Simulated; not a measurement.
# Rh4Ti4W4, r2SCAN +U: a self-consistent calculation at fixed positions

Program: an electronic-structure code (development build), plane waves with its own PAW datasets. The cell is a known structure type with other elements put in, at an estimated volume. It was generated, and needn't be a real material.

## Input

Lengths are in Å, energies in eV and positions fractional. Keys for the starting density, mixing and convergence are left out.

```yaml
crystal:
  lattice:
    - [6.032283, 0.0, 0.0]
    - [0.0, 3.634227, 0.0]
    - [0.0, 0.0, 7.036076]
  atoms:
    - { symbol: Rh, position: [0.855, 0.25, 0.064] }
    - { symbol: Rh, position: [0.645, 0.75, 0.564] }
    - { symbol: Rh, position: [0.355, 0.25, 0.436] }
    - { symbol: Rh, position: [0.145, 0.75, 0.936] }
    - { symbol: Ti, position: [0.972, 0.25, 0.684] }
    - { symbol: Ti, position: [0.528, 0.75, 0.184] }
    - { symbol: Ti, position: [0.472, 0.25, 0.816] }
    - { symbol: Ti, position: [0.028, 0.75, 0.316] }
    - { symbol: W, position: [0.243, 0.25, 0.122] }
    - { symbol: W, position: [0.257, 0.75, 0.622] }
    - { symbol: W, position: [0.743, 0.25, 0.378] }
    - { symbol: W, position: [0.757, 0.75, 0.878] }
kpoints:
  mp_grid: { grid: [3, 5, 3], shift: [0.5, 0.5, 0.0] }
magnetization:
  spin_polarized: false
scf:
  occupations: { method: gaussian, width: 0.0612 }
  lower_state_search: "off"
hamiltonian:
  pseudopotentials: { kind: paw }
  xc: r2scan
  hubbard:
    projectors: all-electron-ortho-atomic
    sites:
      - { species: Ti, l: d, u: 7.35, j: 0.67 }
      - { species: W, l: d, u: 2.7, j: 0.47 }
basis:
  ecutwfc: 500
```

## Result

- Free energy: -77220.1421 eV per cell, -6435.0118 eV per atom (its zero depends on the PAW datasets)
- Energy extrapolated to zero smearing: -77220.1305 eV per cell
- Valence electrons: 172
- k-points at the start of the run: 12
- Spin: not polarised

Electrons near each atom are the smooth valence density's integral over a sphere (radii in Å: Rh 1.40, Ti 1.40, W 1.40). The spheres may overlap, only waves up to 11 Å⁻¹ are summed, and the values aren't ionic charges.

| Atom | Electrons |
|---|---|
| Rh 1 | 17.51 |
| Rh 2 | 17.51 |
| Rh 3 | 17.51 |
| Rh 4 | 17.51 |
| Ti 5 | 11.54 |
| Ti 6 | 11.54 |
| Ti 7 | 11.54 |
| Ti 8 | 11.54 |
| W 9 | 13.64 |
| W 10 | 13.64 |
| W 11 | 13.64 |
| W 12 | 13.64 |

Eigenvalues of the Hubbard occupation matrices (for one spin):

- Ti 5 3d: 0.11 0.14 0.17 0.39 0.64
- Ti 6 3d: 0.11 0.14 0.17 0.39 0.64
- Ti 7 3d: 0.11 0.14 0.17 0.39 0.64
- Ti 8 3d: 0.11 0.14 0.17 0.39 0.64
- W 9 5d: 0.50 0.52 0.53 0.54 0.60
- W 10 5d: 0.50 0.52 0.53 0.54 0.60
- W 11 5d: 0.50 0.52 0.53 0.54 0.60
- W 12 5d: 0.50 0.52 0.53 0.54 0.60

Long-wave Fourier components of the smooth valence density, as its integral over the cell times exp(-iG·r), in electrons:

| h k l | d, Å | Re | Im |
|---|---|---|---|
| 1 0 1 | 4.580 | 17.3 | 0.00 |
| 1 0 -1 | 4.580 | 17.3 | 0.00 |
| 0 0 2 | 3.518 | 12.5 | 0.00 |
| 0 1 1 | 3.229 | -11.8 | 0.00 |
| 0 1 -1 | 3.229 | 11.8 | 0.00 |
| 1 0 2 | 3.039 | -1.76 | 0.00 |
| 1 0 -2 | 3.039 | 1.76 | 0.00 |
| 2 0 0 | 3.016 | -13.2 | 0.00 |
| 1 1 1 | 2.847 | 7.70 | 0.00 |
| 1 1 -1 | 2.847 | 7.70 | 0.00 |
| 1 -1 1 | 2.847 | -7.70 | 0.00 |
| 1 -1 -1 | 2.847 | -7.70 | 0.00 |
| 2 0 1 | 2.772 | 4.81 | 0.00 |
| 2 0 -1 | 2.772 | -4.81 | 0.00 |

This state isn't known to be the ground state.
